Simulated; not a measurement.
# Br4S4, r2SCAN: a self-consistent calculation at fixed positions

Program: an electronic-structure code (development build), plane waves with its own PAW datasets. The cell is a known structure type with other elements put in, at an estimated volume, with no exact symmetry. It was generated, and needn't be a real material.

## Input

Lengths are in Å, energies in eV and positions fractional. Keys for the starting density, mixing and convergence are left out.

```yaml
crystal:
  lattice:
    - [-13.66239829, 0.09823224, -0.06796011]
    - [0.03792678, -3.34631211, 2.5895923]
    - [-0.01150282, 3.39794168, 2.65641128]
  atoms:
    - { symbol: Br, position: [0.857999, 0.99228, 0.026276] }
    - { symbol: Br, position: [0.164538, 0.030779, 0.948784] }
    - { symbol: Br, position: [0.654047, 0.510196, 0.581194] }
    - { symbol: Br, position: [0.331545, 0.591378, 0.463003] }
    - { symbol: S, position: [0.95086, 0.170923, 0.436939] }
    - { symbol: S, position: [0.05418, 0.406712, 0.154253] }
    - { symbol: S, position: [0.532436, 0.644487, 0.893205] }
    - { symbol: S, position: [0.445643, 0.933478, 0.727767] }
kpoints:
  mp_grid: { grid: [2, 5, 4], shift: [0.5, 0.0, 0.0] }
magnetization:
  spin_polarized: false
scf:
  occupations: { method: fermi_dirac, width: 0.0348 }
  lower_state_search: "off"
hamiltonian:
  pseudopotentials: { kind: paw }
  xc: r2scan
basis:
  ecutwfc: 500
```

## Result

- Free energy: -14793.9773 eV per cell, -1849.2472 eV per atom (its zero depends on the PAW datasets)
- Energy extrapolated to zero smearing: -14793.9773 eV per cell
- Valence electrons: 52
- k-points at the start of the run: 20
- Spin: not polarised

Electrons near each atom are the smooth valence density's integral over a sphere (radii in Å: Br 1.40, S 1.32). The spheres may overlap, only waves up to 11 Å⁻¹ are summed, and the values aren't ionic charges.

| Atom | Electrons |
|---|---|
| Br 1 | 6.15 |
| Br 2 | 6.06 |
| Br 3 | 6.17 |
| Br 4 | 6.09 |
| S 5 | 5.26 |
| S 6 | 5.20 |
| S 7 | 5.57 |
| S 8 | 5.46 |

Long-wave Fourier components of the smooth valence density, as its integral over the cell times exp(-iG·r), in electrons:

| h k l | d, Å | Re | Im |
|---|---|---|---|
| 1 0 0 | 13.661 | 0.41 | -1.81 |
| 2 0 0 | 6.830 | 7.36 | 1.01 |
| 3 0 0 | 4.554 | -0.46 | 1.82 |
| 0 0 1 | 4.180 | 1.49 | 3.23 |
| 0 1 0 | 4.101 | 0.40 | 1.15 |
| 1 0 1 | 3.998 | 4.38 | -10.6 |
| 1 0 -1 | 3.996 | 5.76 | 9.56 |
| 1 -1 0 | 3.946 | 5.33 | 9.76 |
| 1 1 0 | 3.909 | 7.49 | -11.0 |
| 2 0 1 | 3.567 | 3.25 | -2.82 |
| 2 0 -1 | 3.564 | -0.34 | -4.09 |
| 2 -1 0 | 3.542 | 1.50 | 7.22 |
| 2 1 0 | 3.490 | -1.39 | 4.91 |
| 4 0 0 | 3.415 | -4.93 | 1.41 |

This state isn't known to be the ground state.
